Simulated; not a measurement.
# PSb, Hartree-Fock: a self-consistent calculation at fixed positions

Program: an electronic-structure code (development build), plane waves with its own PAW datasets. The cell is a known structure type with other elements put in, then strained and with its atoms displaced. It was generated, and needn't be a real material.

## Input

Lengths are in Å, energies in eV and positions fractional. Keys for the starting density, mixing and convergence are left out.

```yaml
crystal:
  lattice:
    - [1.961047, 3.350954, 0.006365]
    - [-1.934972, 3.335899, 0.006171]
    - [-0.008518, -2.222456, 3.457268]
  atoms:
    - { symbol: P, position: [0.940418, 0.072337, 0.05787] }
    - { symbol: Sb, position: [0.515684, 0.517165, 0.50906] }
kpoints:
  mp_grid: { grid: [4, 4, 3], shift: [0, 0, 0] }
magnetization:
  spin_polarized: false
scf:
  occupations: { method: fermi_dirac, width: 0.0737 }
hamiltonian:
  pseudopotentials: { kind: paw }
  xc: hf
basis:
  ecutwfc: 420
```

## Result

The hybrid ran on the mesh above. Its free energy and density were then corrected to a 6×6×5 mesh, by adding the change that a PBE run showed between the two meshes.

- Free energy: -7164.4387 eV per cell, -3582.2193 eV per atom (its zero depends on the PAW datasets)
- Valence electrons: 20
- k-points at the start of the run: 26
- Spin: not polarised

Electrons near each atom are the smooth valence density's integral over a sphere (radii in Å: P 1.39, Sb 1.40). The spheres may overlap, only waves up to 11 Å⁻¹ are summed, and the values aren't ionic charges.

| Atom | Electrons |
|---|---|
| P 1 | 4.52 |
| Sb 2 | 12.95 |

Long-wave Fourier components of the smooth valence density, as its integral over the cell times exp(-iG·r), in electrons:

| h k l | d, Å | Re | Im |
|---|---|---|---|
| 0 0 1 | 3.461 | -7.57 | -0.27 |
| 1 0 0 | 3.214 | -7.34 | 1.62 |
| 0 1 0 | 3.194 | -7.37 | 0.11 |
| 1 1 -1 | 3.179 | -7.21 | 1.89 |
| 1 0 -1 | 2.829 | 9.52 | 0.81 |
| 1 1 0 | 2.816 | 9.73 | -1.83 |
| 0 1 -1 | 2.816 | 9.83 | -0.56 |
| 1 0 1 | 2.060 | 6.35 | -0.95 |
| 0 1 1 | 2.055 | 6.17 | -1.25 |
| 1 1 -2 | 2.047 | 6.23 | -0.32 |
| 1 -1 0 | 1.948 | 5.77 | 0.22 |
| 2 1 -1 | 1.941 | 5.60 | -1.27 |
| 1 2 -1 | 1.928 | 5.61 | -1.45 |
| 1 0 -2 | 1.768 | -4.90 | -0.26 |

This state isn't known to be the ground state.
